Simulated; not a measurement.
# Al4Hg2Se8, a composed functional: a self-consistent calculation at fixed positions

Program: an electronic-structure code (development build), plane waves with its own PAW datasets. The cell is a slab in vacuum. It was generated, and needn't be a real material.

## Input

Lengths are in Å, energies in eV and positions fractional. Keys for the starting density, mixing and convergence are left out.

```yaml
crystal:
  lattice:
    - [8.258812, 0.0, 0.0]
    - [0.016036, -6.859741, 0.0]
    - [0.0, 0.0, 14.012233]
  atoms:
    - { symbol: Al, position: [0.599299, 0.718146, 0.15768] }
    - { symbol: Al, position: [0.1096, 0.047729, 0.374223] }
    - { symbol: Hg, position: [0.286869, 0.227756, 0.157199] }
    - { symbol: Hg, position: [0.759711, 0.561744, 0.39502] }
    - { symbol: Se, position: [0.600663, 0.432704, 0.072826] }
    - { symbol: Se, position: [0.079981, 0.792284, 0.328481] }
    - { symbol: Se, position: [0.296291, 0.830675, 0.071807] }
    - { symbol: Se, position: [0.787715, 0.191233, 0.309684] }
    - { symbol: Se, position: [0.061321, 0.438796, 0.079996] }
    - { symbol: Se, position: [0.537727, 0.78663, 0.322106] }
    - { symbol: Se, position: [0.816104, 0.872321, 0.119242] }
    - { symbol: Se, position: [0.298654, 0.253042, 0.330067] }
    - { symbol: Al, position: [0.81872, 0.233387, 0.13089] }
    - { symbol: Al, position: [0.357718, 0.603442, 0.384314] }
kpoints:
  mp_grid: { grid: [2, 3, 1], shift: [0.0, 0.0, 0.0] }
magnetization:
  spin_polarized: false
scf:
  occupations: { method: fermi_dirac }
  lower_state_search: "off"
hamiltonian:
  pseudopotentials: { kind: paw }
  xc:
    exchange: { pbe: { weight: 1.0, kappa: 1.05, mu: 0.1949 } }
    correlation: pbe
basis:
  ecutwfc: 420
```

## Result

- Free energy: -73364.5555 eV per cell, -5240.3254 eV per atom (its zero depends on the PAW datasets)
- Energy extrapolated to zero smearing: -73364.4072 eV per cell
- Valence electrons: 180
- k-points at the start of the run: 4
- Spin: not polarised

Electrons near each atom are the smooth valence density's integral over a sphere (radii in Å: Al 1.40, Hg 1.40, Se 1.40). The spheres may overlap, only waves up to 11 Å⁻¹ are summed, and the values aren't ionic charges.

| Atom | Electrons |
|---|---|
| Al 1 | 2.42 |
| Al 2 | 2.93 |
| Hg 3 | 18.58 |
| Hg 4 | 18.49 |
| Se 5 | 15.09 |
| Se 6 | 15.25 |
| Se 7 | 14.67 |
| Se 8 | 14.85 |
| Se 9 | 14.87 |
| Se 10 | 15.24 |
| Se 11 | 15.13 |
| Se 12 | 15.25 |
| Al 13 | 2.05 |
| Al 14 | 2.11 |

Long-wave Fourier components of the smooth valence density, as its integral over the cell times exp(-iG·r), in electrons:

| h k l | d, Å | Re | Im |
|---|---|---|---|
| 0 0 1 | 14.012 | 20.8 | -125 |
| 1 0 0 | 8.259 | -2.54 | -0.17 |
| 1 0 1 | 7.115 | -1.87 | -14.6 |
| 1 0 -1 | 7.115 | 0.37 | -18.3 |
| 0 0 2 | 7.006 | -12.3 | -2.90 |
| 0 1 0 | 6.860 | -11.5 | 1.59 |
| 0 1 1 | 6.161 | -3.76 | -8.23 |
| 0 1 -1 | 6.161 | 1.97 | -6.72 |
| 1 0 2 | 5.343 | -15.9 | 3.00 |
| 1 0 -2 | 5.343 | 18.8 | 4.69 |
| 1 1 0 | 5.283 | -12.7 | -12.7 |
| 1 -1 0 | 5.271 | 17.4 | -15.4 |
| 1 1 1 | 4.943 | -3.95 | 19.7 |
| 1 1 -1 | 4.943 | 3.56 | -4.14 |

This state isn't known to be the ground state.
